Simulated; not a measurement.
# Si4Nd2, r2SCAN: a self-consistent calculation at fixed positions

Program: an electronic-structure code (development build), plane waves with its own PAW datasets. The cell is a slab in vacuum. It was generated, and needn't be a real material.

## Input

Lengths are in Å, energies in eV and positions fractional. Keys for the starting density, mixing and convergence are left out.

```yaml
crystal:
  lattice:
    - [5.793731, 0.0, 0.0]
    - [-2.727113, -6.732348, 0.0]
    - [0.0, 0.0, 18.78550215]
  atoms:
    - { symbol: Si, position: [0.288163, 0.828159, 0.45784712] }
    - { symbol: Si, position: [0.284834, 0.332155, 0.54752341] }
    - { symbol: Si, position: [0.426993, 0.661366, 0.53527486] }
    - { symbol: Si, position: [0.411629, 0.160363, 0.46755323] }
    - { symbol: Nd, position: [0.851809, 0.014994, 0.45247659] }
    - { symbol: Nd, position: [0.92198, 0.528635, 0.5271848] }
kpoints:
  mp_grid: { grid: [4, 3, 1], shift: [0.0, 0.0, 0.0] }
magnetization:
  spin_polarized: false
scf:
  occupations: { method: cold, width: 0.1982 }
  lower_state_search: standard
hamiltonian:
  pseudopotentials: { kind: paw }
  xc: r2scan
efield:
  axis: 3
  dipole_correction: true
basis:
  ecutwfc: 500
```

## Result

- Free energy: -17238.4535 eV per cell, -2873.0756 eV per atom (its zero depends on the PAW datasets)
- Energy extrapolated to zero smearing: -17238.3800 eV per cell
- Valence electrons: 44
- k-points at the start of the run: 7
- Spin: not polarised

Electrons near each atom are the smooth valence density's integral over a sphere (radii in Å: Si 1.40, Nd 1.40). The spheres may overlap, only waves up to 11 Å⁻¹ are summed, and the values aren't ionic charges.

| Atom | Electrons |
|---|---|
| Si 1 | 3.58 |
| Si 2 | 3.44 |
| Si 3 | 3.54 |
| Si 4 | 3.44 |
| Nd 5 | 11.47 |
| Nd 6 | 11.56 |

Long-wave Fourier components of the smooth valence density, as its integral over the cell times exp(-iG·r), in electrons:

| h k l | d, Å | Re | Im |
|---|---|---|---|
| 0 0 1 | 18.785 | -41.6 | -1.47 |
| 0 0 2 | 9.393 | 35.0 | 2.56 |
| 0 1 0 | 6.732 | 0.06 | 1.04 |
| 0 1 1 | 6.338 | 0.03 | -7.62 |
| 0 1 -1 | 6.338 | 0.44 | 5.51 |
| 0 0 3 | 6.262 | -26.1 | -3.01 |
| 0 1 2 | 5.472 | -0.57 | 13.0 |
| 0 1 -2 | 5.472 | -1.53 | -10.8 |
| 1 0 0 | 5.370 | 9.31 | 5.08 |
| 1 -1 0 | 5.272 | -2.65 | 2.55 |
| 1 0 1 | 5.163 | -7.42 | -5.28 |
| 1 0 -1 | 5.163 | -10.6 | -4.70 |
| 1 -1 1 | 5.076 | 4.64 | -3.53 |
| 1 -1 -1 | 5.076 | 0.83 | -0.89 |

This state isn't known to be the ground state.
